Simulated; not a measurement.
# O2Sb4Ba4Cr4, PBE +U: a self-consistent calculation at fixed positions

Program: an electronic-structure code (development build), plane waves with its own PAW datasets. The cell is a known structure type with other elements put in, at an estimated volume. It was generated, and needn't be a real material.

## Input

Lengths are in Å, energies in eV and positions fractional. Keys for the starting density, mixing and convergence are left out.

```yaml
crystal:
  lattice:
    - [4.63442938, 0.0, 0.0]
    - [-2.31721519, 4.01353385, 0.0]
    - [0.0, 0.0, 19.71846499]
  atoms:
    - { symbol: O, position: [0.3333, 0.6667, 0.75] }
    - { symbol: O, position: [0.6666, 0.3333, 0.25] }
    - { symbol: Sb, position: [0.3333, 0.6667, 0.3873] }
    - { symbol: Sb, position: [0.6666, 0.3333, 0.8873] }
    - { symbol: Sb, position: [0.3333, 0.6667, 0.1127] }
    - { symbol: Sb, position: [0.6667, 0.3334, 0.6127] }
    - { symbol: Ba, position: [0.0, 0.0, 0.25] }
    - { symbol: Ba, position: [0.0, 0.0, 0.75] }
    - { symbol: Ba, position: [0.0, 0.0, 0.0] }
    - { symbol: Ba, position: [0.0, 0.0, 0.5] }
    - { symbol: Cr, position: [0.3333, 0.6667, 0.6495] }
    - { symbol: Cr, position: [0.6666, 0.3333, 0.1495] }
    - { symbol: Cr, position: [0.3333, 0.6667, 0.8505] }
    - { symbol: Cr, position: [0.6667, 0.3334, 0.3505] }
kpoints:
  mp_grid: { grid: [5, 5, 1], shift: [0.0, 0.0, 0.0] }
magnetization:
  spin_polarized: true
scf:
  occupations: { method: gaussian, width: 0.0291 }
hamiltonian:
  pseudopotentials: { kind: paw }
  xc: pbe
  hubbard:
    projectors: all-electron-ortho-atomic
    sites: [{ species: Cr, l: d, u_eff: 4.96 }]
basis:
  ecutwfc: 420
```

## Result

- Free energy: -64381.8679 eV per cell, -4598.7048 eV per atom (its zero depends on the PAW datasets)
- Energy extrapolated to zero smearing: -64381.8666 eV per cell
- Valence electrons: 168
- k-points at the start of the run: 13
- Spin: collinear
- Total spin moment of the cell: about 16.0 μB

Electrons near each atom are the smooth valence density's integral over a sphere (radii in Å: O 0.95, Sb 1.40, Ba 1.40, Cr 1.40). The spheres may overlap, only waves up to 11 Å⁻¹ are summed, and the values aren't ionic charges. The spin moments are the program's own, from other spheres that don't overlap.

| Atom | Electrons | Spin moment, μB |
|---|---|---|
| O 1 | 5.69 | -0.14 |
| O 2 | 5.69 | -0.14 |
| Sb 3 | 13.25 | -0.24 |
| Sb 4 | 13.25 | -0.24 |
| Sb 5 | 13.25 | -0.24 |
| Sb 6 | 13.25 | -0.24 |
| Ba 7 | 7.43 | 0.04 |
| Ba 8 | 7.43 | 0.04 |
| Ba 9 | 7.37 | -0.01 |
| Ba 10 | 7.37 | -0.01 |
| Cr 11 | 13.26 | 3.20 |
| Cr 12 | 13.26 | 3.20 |
| Cr 13 | 13.26 | 3.20 |
| Cr 14 | 13.26 | 3.20 |

Long-wave Fourier components of the smooth valence density, as its integral over the cell times exp(-iG·r), in electrons:

| h k l | d, Å | Re | Im |
|---|---|---|---|
| 0 0 2 | 9.859 | -19.3 | 0.00 |
| 0 0 4 | 4.930 | -48.3 | 0.00 |
| 1 -1 0 | 4.013 | -28.1 | -0.02 |
| 0 1 0 | 4.013 | -28.1 | 0.01 |
| 1 0 0 | 4.013 | -28.1 | -0.01 |
| 1 -1 1 | 3.933 | -15.0 | 0.00 |
| 1 -1 -1 | 3.933 | 15.0 | 0.00 |
| 0 1 1 | 3.933 | -15.0 | 0.00 |
| 0 1 -1 | 3.933 | 15.0 | -0.01 |
| 1 0 1 | 3.933 | 15.0 | 0.00 |
| 1 0 -1 | 3.933 | -15.0 | -0.01 |
| 1 -1 2 | 3.717 | 8.12 | 0.00 |
| 1 -1 -2 | 3.717 | 8.12 | 0.00 |
| 0 1 2 | 3.717 | 8.12 | 0.00 |

This state isn't known to be the ground state.
